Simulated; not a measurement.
# N2Ag2O2C2, PBE: a self-consistent calculation at fixed positions

Program: an electronic-structure code (development build), plane waves with its own PAW datasets. The cell is strained, with displaced atoms. It was generated, and needn't be a real material.

## Input

Lengths are in Å, energies in eV and positions fractional. Keys for the starting density, mixing and convergence are left out.

```yaml
crystal:
  lattice:
    - [5.40037, -0.245932, 0.003513]
    - [-0.286329, 6.151085, -0.041037]
    - [0.002193, -0.022, 3.481007]
  atoms:
    - { symbol: "N", position: [0.785969, 0.252403, 0.226424] }
    - { symbol: "N", position: [0.217393, 0.74706, 0.785459] }
    - { symbol: Ag, position: [0.999731, 0.997517, 0.010688] }
    - { symbol: Ag, position: [0.0012, 0.491449, 0.997896] }
    - { symbol: O, position: [0.381411, 0.250073, 0.452794] }
    - { symbol: O, position: [0.617488, 0.75411, 0.559899] }
    - { symbol: C, position: [0.583709, 0.25506, 0.320178] }
    - { symbol: C, position: [0.424567, 0.747878, 0.665545] }
kpoints:
  mp_grid: { grid: [4, 3, 5], shift: [0.0, 0.5, 0.0] }
magnetization:
  spin_polarized: false
scf:
  occupations: { method: fermi_dirac }
  lower_state_search: "off"
hamiltonian:
  pseudopotentials: { kind: paw }
  xc: pbe
basis:
  ecutwfc: 420
```

## Result

- Free energy: -17581.8959 eV per cell, -2197.7370 eV per atom (its zero depends on the PAW datasets)
- Energy extrapolated to zero smearing: -17581.8959 eV per cell
- Valence electrons: 68
- k-points at the start of the run: 31
- Spin: not polarised

Electrons near each atom are the smooth valence density's integral over a sphere (radii in Å: N 1.02, Ag 1.40, O 0.95, C 1.06). The spheres may overlap, only waves up to 11 Å⁻¹ are summed, and the values aren't ionic charges.

| Atom | Electrons |
|---|---|
| N 1 | 5.60 |
| N 2 | 5.46 |
| Ag 3 | 17.99 |
| Ag 4 | 18.29 |
| O 5 | 6.00 |
| O 6 | 6.16 |
| C 7 | 5.87 |
| C 8 | 6.10 |

Long-wave Fourier components of the smooth valence density, as its integral over the cell times exp(-iG·r), in electrons:

| h k l | d, Å | Re | Im |
|---|---|---|---|
| 0 1 0 | 6.131 | -0.15 | -0.66 |
| 1 0 0 | 5.383 | 21.3 | -0.05 |
| 1 -1 0 | 4.243 | -3.85 | 0.95 |
| 1 1 0 | 3.873 | 3.59 | -0.50 |
| 0 0 1 | 3.481 | 17.7 | -0.54 |
| 0 2 0 | 3.066 | 5.26 | 2.07 |
| 0 1 -1 | 3.044 | 13.4 | 0.66 |
| 0 1 1 | 3.010 | -13.4 | -1.23 |
| 1 0 1 | 2.924 | 39.0 | -1.15 |
| 1 0 -1 | 2.922 | 26.4 | 0.79 |
| 1 -2 0 | 2.776 | 32.5 | -1.55 |
| 1 -1 1 | 2.703 | -9.26 | -0.26 |
| 2 0 0 | 2.692 | 20.1 | -0.11 |
| 1 -1 -1 | 2.679 | -1.68 | 1.01 |

This state isn't known to be the ground state.
